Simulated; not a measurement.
# CsClCH3, r2SCAN: a self-consistent calculation at fixed positions

Program: an electronic-structure code (development build), plane waves with its own PAW datasets. The system is an isolated atom, molecule or cluster in a periodic box.

## Input

Lengths are in Å, energies in eV and positions fractional. Keys for the starting density, mixing and convergence are left out.

```yaml
crystal:
  lattice:
    - [10.428882, 0.0, 0.0]
    - [0.0, 13.287906, 0.0]
    - [0.0, 0.0, 9.486814]
  atoms:
    - { symbol: Cs, position: [0.370300103, 0.546233883, 0.511127586] }
    - { symbol: Cl, position: [0.629699897, 0.70937361, 0.591073851] }
    - { symbol: C, position: [0.484696189, 0.345018206, 0.498274451] }
    - { symbol: H, position: [0.584295323, 0.326833671, 0.524049898] }
    - { symbol: H, position: [0.428132253, 0.29062639, 0.592928015] }
    - { symbol: H, position: [0.475322216, 0.308436225, 0.407071985] }
kpoints:
  mp_grid: { grid: [1, 1, 1], shift: [0.0, 0.0, 0.0] }
magnetization:
  spin_polarized: false
scf:
  occupations: { method: fermi_dirac, width: 0.0466 }
  lower_state_search: "off"
hamiltonian:
  pseudopotentials: { kind: paw }
  xc: r2scan
basis:
  ecutwfc: 500
```

## Result

- Free energy: -7068.3925 eV per cell, -1178.0654 eV per atom (its zero depends on the PAW datasets)
- Energy extrapolated to zero smearing: -7068.3371 eV per cell
- Valence electrons: 23
- k-points at the start of the run: 1
- Spin: not polarised

Electrons near each atom are the smooth valence density's integral over a sphere (radii in Å: Cs 1.40, Cl 1.28, C 1.06, H 0.66). The spheres may overlap, only waves up to 11 Å⁻¹ are summed, and the values aren't ionic charges.

| Atom | Electrons |
|---|---|
| Cs 1 | 6.67 |
| Cl 2 | 6.08 |
| C 3 | 4.17 |
| H 4 | 0.87 |
| H 5 | 0.67 |
| H 6 | 1.00 |

Long-wave Fourier components of the smooth valence density, as its integral over the cell times exp(-iG·r), in electrons:

| h k l | d, Å | Re | Im |
|---|---|---|---|
| 0 1 0 | 13.288 | -12.7 | 3.23 |
| 1 0 0 | 10.429 | -16.7 | -0.87 |
| 0 0 1 | 9.487 | -19.8 | 4.42 |
| 1 1 0 | 8.204 | 5.32 | 3.55 |
| 1 -1 0 | 8.204 | 12.8 | 4.31 |
| 0 1 1 | 7.721 | 7.79 | -3.42 |
| 0 1 -1 | 7.721 | 14.9 | -0.63 |
| 1 0 1 | 7.018 | 12.3 | -1.41 |
| 1 0 -1 | 7.018 | 16.6 | 4.22 |
| 0 2 0 | 6.644 | -3.24 | -1.52 |
| 1 1 1 | 6.205 | -2.77 | -5.41 |
| 1 1 -1 | 6.205 | -8.00 | -2.46 |
| 1 -1 1 | 6.205 | -12.8 | -0.25 |
| 1 -1 -1 | 6.205 | -8.81 | -6.71 |

This state isn't known to be the ground state.
